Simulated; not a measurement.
# Rb2Ba2S2, r2SCAN: a self-consistent calculation at fixed positions

Program: an electronic-structure code (development build), plane waves with its own PAW datasets. The cell is a known structure type with other elements put in, at an estimated volume. It was generated, and needn't be a real material.

## Input

Lengths are in Å, energies in eV and positions fractional. Keys for the starting density, mixing and convergence are left out.

```yaml
crystal:
  lattice:
    - [4.961055, 0.0, 0.0]
    - [0.0, 4.961055, 0.0]
    - [0.0, 0.0, 7.985651]
  atoms:
    - { symbol: Rb, position: [0.0, 0.5, 0.6493] }
    - { symbol: Rb, position: [0.5, 0.0, 0.3507] }
    - { symbol: Ba, position: [0.0, 0.0, 0.0] }
    - { symbol: Ba, position: [0.5, 0.5, 0.0] }
    - { symbol: S, position: [0.0, 0.5, 0.2056] }
    - { symbol: S, position: [0.5, 0.0, 0.7944] }
kpoints:
  mp_grid: { grid: [4, 4, 3], shift: [0.0, 0.0, 0.0] }
magnetization:
  spin_polarized: false
scf:
  occupations: { method: tetrahedron }
  lower_state_search: "off"
hamiltonian:
  pseudopotentials: { kind: paw }
  xc: r2scan
basis:
  ecutwfc: 500
```

## Result

- Free energy: -20301.9938 eV per cell, -3383.6656 eV per atom (its zero depends on the PAW datasets)
- Valence electrons: 50
- k-points at the start of the run: 12
- Spin: not polarised

Electrons near each atom are the smooth valence density's integral over a sphere (radii in Å: Rb 1.40, Ba 1.40, S 1.32). The spheres may overlap, only waves up to 11 Å⁻¹ are summed, and the values aren't ionic charges.

| Atom | Electrons |
|---|---|
| Rb 1 | 7.48 |
| Rb 2 | 7.48 |
| Ba 3 | 7.56 |
| Ba 4 | 7.56 |
| S 5 | 5.38 |
| S 6 | 5.38 |

Long-wave Fourier components of the smooth valence density, as its integral over the cell times exp(-iG·r), in electrons:

| h k l | d, Å | Re | Im |
|---|---|---|---|
| 0 0 1 | 7.986 | 10.6 | 0.00 |
| 0 1 1 | 4.214 | 0.00 | -1.26 |
| 0 1 -1 | 4.214 | 0.00 | 1.26 |
| 1 0 1 | 4.214 | 0.00 | 1.26 |
| 1 0 -1 | 4.214 | 0.00 | -1.26 |
| 0 0 2 | 3.993 | 0.47 | 0.00 |
| 1 1 0 | 3.508 | -8.05 | 0.00 |
| 1 -1 0 | 3.508 | -8.05 | 0.00 |
| 1 1 1 | 3.212 | 11.4 | 0.00 |
| 1 1 -1 | 3.212 | 11.4 | 0.00 |
| 1 -1 1 | 3.212 | 11.4 | 0.00 |
| 1 -1 -1 | 3.212 | 11.4 | 0.00 |
| 0 1 2 | 3.111 | 0.00 | 11.3 |
| 0 1 -2 | 3.111 | 0.00 | -11.3 |

This state isn't known to be the ground state.
